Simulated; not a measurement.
# S8Cd2Lu4, PBE: a self-consistent calculation at fixed positions

Program: an electronic-structure code (development build), plane waves with its own PAW datasets. The cell is a crystal's, with a point defect. It was generated, and needn't be a real material.

## Input

Lengths are in Å, energies in eV and positions fractional. Keys for the starting density, mixing and convergence are left out.

```yaml
crystal:
  lattice:
    - [-0.123798, 5.313256, 5.368364]
    - [5.452948, -0.126977, 5.371544]
    - [5.30066, 5.164147, 0.025311]
  atoms:
    - { symbol: S, position: [0.374829, 0.37249, 0.375273] }
    - { symbol: Cd, position: [0.380803, 0.86142, 0.872457] }
    - { symbol: S, position: [0.379235, 0.37431, 0.858653] }
    - { symbol: S, position: [0.883977, 0.389289, 0.869754] }
    - { symbol: S, position: [0.861427, 0.383075, 0.384391] }
    - { symbol: S, position: [0.883238, 0.863479, 0.859761] }
    - { symbol: S, position: [0.379586, 0.866696, 0.375534] }
    - { symbol: S, position: [0.866928, 0.874826, 0.379526] }
    - { symbol: Lu, position: [0.635845, 0.623372, 0.619414] }
    - { symbol: Lu, position: [0.133438, 0.623165, 0.625751] }
    - { symbol: Lu, position: [0.62189, 0.622886, 0.131193] }
    - { symbol: Lu, position: [0.633285, 0.129434, 0.632113] }
    - { symbol: Cd, position: [0.989258, 0.013091, 0.000446] }
    - { symbol: S, position: [0.24598, 0.24406, 0.248534] }
kpoints:
  mp_grid: { grid: [3, 3, 3], shift: [0.5, 0.5, 0.0] }
magnetization:
  spin_polarized: false
scf:
  occupations: { method: fermi_dirac }
  lower_state_search: "off"
hamiltonian:
  pseudopotentials: { kind: paw }
  xc: pbe
basis:
  ecutwfc: 420
```

## Result

- Free energy: -82667.7053 eV per cell, -5904.8361 eV per atom (its zero depends on the PAW datasets)
- Energy extrapolated to zero smearing: -82667.6077 eV per cell
- Valence electrons: 188
- k-points at the start of the run: 14
- Spin: not polarised

Electrons near each atom are the smooth valence density's integral over a sphere (radii in Å: S 1.32, Cd 1.40, Lu 1.40). The spheres may overlap, only waves up to 11 Å⁻¹ are summed, and the values aren't ionic charges.

| Atom | Electrons |
|---|---|
| S 1 | 5.37 |
| Cd 2 | 19.06 |
| S 3 | 5.45 |
| S 4 | 5.52 |
| S 5 | 5.44 |
| S 6 | 5.53 |
| S 7 | 5.42 |
| S 8 | 5.52 |
| Lu 9 | 23.05 |
| Lu 10 | 23.01 |
| Lu 11 | 23.02 |
| Lu 12 | 23.01 |
| Cd 13 | 19.09 |
| S 14 | 5.19 |

Long-wave Fourier components of the smooth valence density, as its integral over the cell times exp(-iG·r), in electrons:

| h k l | d, Å | Re | Im |
|---|---|---|---|
| 0 1 0 | 6.302 | -7.51 | 35.5 |
| 1 0 0 | 6.298 | -22.8 | 20.5 |
| 1 1 1 | 6.107 | -7.32 | -33.8 |
| 0 0 1 | 6.069 | -6.28 | 36.7 |
| 0 1 1 | 5.433 | 14.3 | 10.8 |
| 1 1 0 | 5.357 | 15.0 | -13.2 |
| 1 0 1 | 5.297 | 11.9 | -11.6 |
| 1 -1 0 | 3.894 | 7.34 | 3.69 |
| 1 2 1 | 3.825 | 30.7 | 3.62 |
| 1 0 -1 | 3.804 | 7.12 | -1.72 |
| 2 1 1 | 3.775 | 6.88 | 0.51 |
| 0 1 -1 | 3.759 | 30.3 | -1.03 |
| 1 1 2 | 3.699 | 30.0 | -4.38 |
| 0 2 1 | 3.316 | 29.3 | 31.2 |

This state isn't known to be the ground state.
